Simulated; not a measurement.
# Ag4S6Ge2, a composed functional: a self-consistent calculation at fixed positions

Program: an electronic-structure code (development build), plane waves with its own PAW datasets. The cell matches entry 7209367 of the Crystallography Open Database, at 0.990 times its volume per atom.

## Input

Lengths are in Å, energies in eV and positions fractional. Keys for the starting density, mixing and convergence are left out.

```yaml
crystal:
  lattice:
    - [5.876562, 3.52813, 0.0]
    - [5.876562, -3.52813, 0.0]
    - [0.0, 0.0, -6.323622]
  atoms:
    - { symbol: Ag, position: [0.998, 0.306, 0.027] }
    - { symbol: Ag, position: [0.002, 0.694, 0.527] }
    - { symbol: Ag, position: [0.694, 0.002, 0.027] }
    - { symbol: Ag, position: [0.306, 0.998, 0.527] }
    - { symbol: S, position: [0.319, 0.681, 0.689] }
    - { symbol: S, position: [0.681, 0.319, 0.189] }
    - { symbol: S, position: [0.948, 0.336, 0.596] }
    - { symbol: S, position: [0.052, 0.664, 0.096] }
    - { symbol: S, position: [0.664, 0.052, 0.596] }
    - { symbol: S, position: [0.336, 0.948, 0.096] }
    - { symbol: Ge, position: [0.405, 0.595, 0.048] }
    - { symbol: Ge, position: [0.595, 0.405, 0.548] }
kpoints:
  mp_grid: { grid: [3, 3, 3], shift: [0.0, 0.0, 0.0] }
magnetization:
  spin_polarized: false
scf:
  occupations: { method: tetrahedron }
  lower_state_search: "off"
hamiltonian:
  pseudopotentials: { kind: paw }
  xc:
    exchange: { pbe: { weight: 1.0, kappa: 0.524, mu: 0.1093 } }
    correlation: { pbe: { weight: 1.0, beta: 0.0427 } }
basis:
  ecutwfc: 420
```

## Result

- Free energy: -43818.8947 eV per cell, -3651.5746 eV per atom (its zero depends on the PAW datasets)
- Valence electrons: 140
- k-points at the start of the run: 8
- Spin: not polarised

Electrons near each atom are the smooth valence density's integral over a sphere (radii in Å: Ag 1.40, S 1.32, Ge 1.40). The spheres may overlap, only waves up to 11 Å⁻¹ are summed, and the values aren't ionic charges.

| Atom | Electrons |
|---|---|
| Ag 1 | 18.05 |
| Ag 2 | 18.05 |
| Ag 3 | 18.05 |
| Ag 4 | 18.05 |
| S 5 | 5.56 |
| S 6 | 5.56 |
| S 7 | 5.30 |
| S 8 | 5.30 |
| S 9 | 5.30 |
| S 10 | 5.30 |
| Ge 11 | 13.31 |
| Ge 12 | 13.31 |

Long-wave Fourier components of the smooth valence density, as the integral over the cell of the density times exp(-iG·r), in electrons:

| h k l | d, Å | Re | Im |
|---|---|---|---|
| 0 1 0 | 6.050 | 2.00 | 0.00 |
| 1 0 0 | 6.050 | 2.00 | 0.00 |
| 1 1 0 | 5.877 | 7.55 | 0.00 |
| 0 1 1 | 4.371 | -2.43 | -11.5 |
| 0 1 -1 | 4.371 | 2.43 | -11.5 |
| 1 0 1 | 4.371 | 2.43 | 11.5 |
| 1 0 -1 | 4.371 | -2.43 | 11.5 |
| 1 -1 0 | 3.528 | -26.8 | 0.00 |
| 1 2 0 | 3.425 | -53.3 | 0.00 |
| 2 1 0 | 3.425 | -53.3 | 0.00 |
| 0 0 2 | 3.162 | 65.4 | -43.0 |
| 1 -1 1 | 3.081 | 5.61 | 57.3 |
| 1 -1 -1 | 3.081 | -5.61 | 57.3 |
| 0 2 0 | 3.025 | 11.6 | 0.00 |

This state isn't known to be the ground state.
